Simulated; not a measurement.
# ClLuB4Bi2, HSE06: a self-consistent calculation at fixed positions

Program: an electronic-structure code (development build), plane waves with its own PAW datasets. The cell is a known structure type with other elements put in, at an estimated volume. It was generated, and needn't be a real material.

## Input

Lengths are in Å, energies in eV and positions fractional. Keys for the starting density, mixing and convergence are left out.

```yaml
crystal:
  lattice:
    - [3.772022, 0.0, 0.0]
    - [0.0, 3.772022, 0.0]
    - [0.0, 0.0, 8.737452]
  atoms:
    - { symbol: Cl, position: [0.0, 0.0, 0.5] }
    - { symbol: Lu, position: [0.0, 0.0, 0.0] }
    - { symbol: B, position: [0.5, 0.0, 0.848] }
    - { symbol: B, position: [0.0, 0.5, 0.848] }
    - { symbol: B, position: [0.5, 0.0, 0.152] }
    - { symbol: B, position: [0.0, 0.5, 0.152] }
    - { symbol: Bi, position: [0.5, 0.5, 0.7193] }
    - { symbol: Bi, position: [0.5, 0.5, 0.2807] }
kpoints:
  mp_grid: { grid: [3, 3, 1], shift: [0, 0, 0] }
magnetization:
  spin_polarized: false
scf:
  occupations: { method: fermi_dirac }
hamiltonian:
  pseudopotentials: { kind: paw }
  xc: hse06
basis:
  ecutwfc: 420
```

## Result

The hybrid ran on the mesh above. Its free energy and density were then corrected to a 5×5×2 mesh, by adding the change that a PBE run showed between the two meshes.

- Free energy: -41224.7839 eV per cell, -5153.0980 eV per atom (its zero depends on the PAW datasets)
- Valence electrons: 74
- k-points at the start of the run: 3
- Spin: not polarised

Electrons near each atom are the smooth valence density's integral over a sphere (radii in Å: Cl 1.28, Lu 1.40, B 1.15, Bi 1.40). The spheres may overlap, only waves up to 11 Å⁻¹ are summed, and the values aren't ionic charges.

| Atom | Electrons |
|---|---|
| Cl 1 | 6.24 |
| Lu 2 | 23.74 |
| B 3 | 2.87 |
| B 4 | 2.87 |
| B 5 | 2.87 |
| B 6 | 2.87 |
| Bi 7 | 13.21 |
| Bi 8 | 13.21 |

Long-wave Fourier components of the smooth valence density, as its integral over the cell times exp(-iG·r), in electrons:

| h k l | d, Å | Re | Im |
|---|---|---|---|
| 0 0 1 | 8.738 | 18.2 | 0.00 |
| 0 0 2 | 4.369 | 3.28 | 0.00 |
| 0 1 0 | 3.772 | 4.77 | 0.00 |
| 1 0 0 | 3.772 | 4.77 | 0.00 |
| 0 1 1 | 3.463 | 17.9 | 0.00 |
| 0 1 -1 | 3.463 | 17.9 | 0.00 |
| 1 0 1 | 3.463 | 17.9 | 0.00 |
| 1 0 -1 | 3.463 | 17.9 | 0.00 |
| 0 0 3 | 2.913 | 17.0 | 0.00 |
| 0 1 2 | 2.855 | 33.8 | 0.00 |
| 0 1 -2 | 2.855 | 33.8 | 0.00 |
| 1 0 2 | 2.855 | 33.8 | 0.00 |
| 1 0 -2 | 2.855 | 33.8 | 0.00 |
| 1 1 0 | 2.667 | 28.3 | 0.00 |

This state isn't known to be the ground state.
